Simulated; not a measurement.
# Zr2Ti2As2, HSE06: a self-consistent calculation at fixed positions

Program: an electronic-structure code (development build), plane waves with its own PAW datasets. The cell matches entry 4000091 of the Crystallography Open Database, at 1.021 times its volume per atom.

## Input

Lengths are in Å, energies in eV and positions fractional. Keys for the starting density, mixing and convergence are left out.

```yaml
crystal:
  lattice:
    - [0.0, 3.81901, 0.0]
    - [3.81901, 0.0, 0.0]
    - [1.909505, 1.909505, -7.452145]
  atoms:
    - { symbol: Zr, position: [0.32097, 0.32097, 0.35806] }
    - { symbol: Zr, position: [0.67903, 0.67903, 0.64194] }
    - { symbol: Ti, position: [0.5, 0.0, 0.0] }
    - { symbol: Ti, position: [0.0, 0.5, 0.0] }
    - { symbol: As, position: [0.13029, 0.13029, 0.73942] }
    - { symbol: As, position: [0.86971, 0.86971, 0.26058] }
kpoints:
  mp_grid: { grid: [3, 3, 2], shift: [0, 0, 0] }
magnetization:
  spin_polarized: false
scf:
  occupations: { method: fermi_dirac, width: 0.0552 }
hamiltonian:
  pseudopotentials: { kind: paw }
  xc: hse06
basis:
  ecutwfc: 420
```

## Result

The hybrid ran on the mesh above. Its free energy and density were then corrected to a 5×5×3 mesh, by adding the change that a PBE run showed between the two meshes.

- Free energy: -23091.3383 eV per cell, -3848.5564 eV per atom (its zero depends on the PAW datasets)
- Valence electrons: 78
- k-points at the start of the run: 8
- Spin: not polarised

Electrons near each atom are the smooth valence density's integral over a sphere (radii in Å: Zr 1.40, Ti 1.40, As 1.40). The spheres may overlap, only waves up to 11 Å⁻¹ are summed, and the values aren't ionic charges.

| Atom | Electrons |
|---|---|
| Zr 1 | 9.98 |
| Zr 2 | 9.98 |
| Ti 3 | 11.03 |
| Ti 4 | 11.03 |
| As 5 | 14.43 |
| As 6 | 14.43 |

Long-wave Fourier components of the smooth valence density, as its integral over the cell times exp(-iG·r), in electrons:

| h k l | d, Å | Re | Im |
|---|---|---|---|
| 0 0 1 | 7.452 | 6.84 | 0.00 |
| 0 0 2 | 3.726 | -8.59 | 0.00 |
| 0 1 0 | 3.700 | 9.11 | 0.00 |
| 0 1 1 | 3.700 | 9.10 | 0.00 |
| 1 0 0 | 3.700 | 9.11 | 0.00 |
| 1 0 1 | 3.700 | 9.10 | 0.00 |
| 0 1 2 | 3.028 | -4.23 | 0.00 |
| 0 1 -1 | 3.028 | -4.23 | 0.00 |
| 1 0 2 | 3.028 | -4.23 | 0.00 |
| 1 0 -1 | 3.028 | -4.23 | 0.00 |
| 1 1 1 | 2.700 | 15.8 | 0.00 |
| 1 -1 0 | 2.700 | 15.8 | 0.00 |
| 1 1 0 | 2.539 | -19.5 | 0.00 |
| 1 1 2 | 2.539 | -19.5 | 0.00 |

This state isn't known to be the ground state.
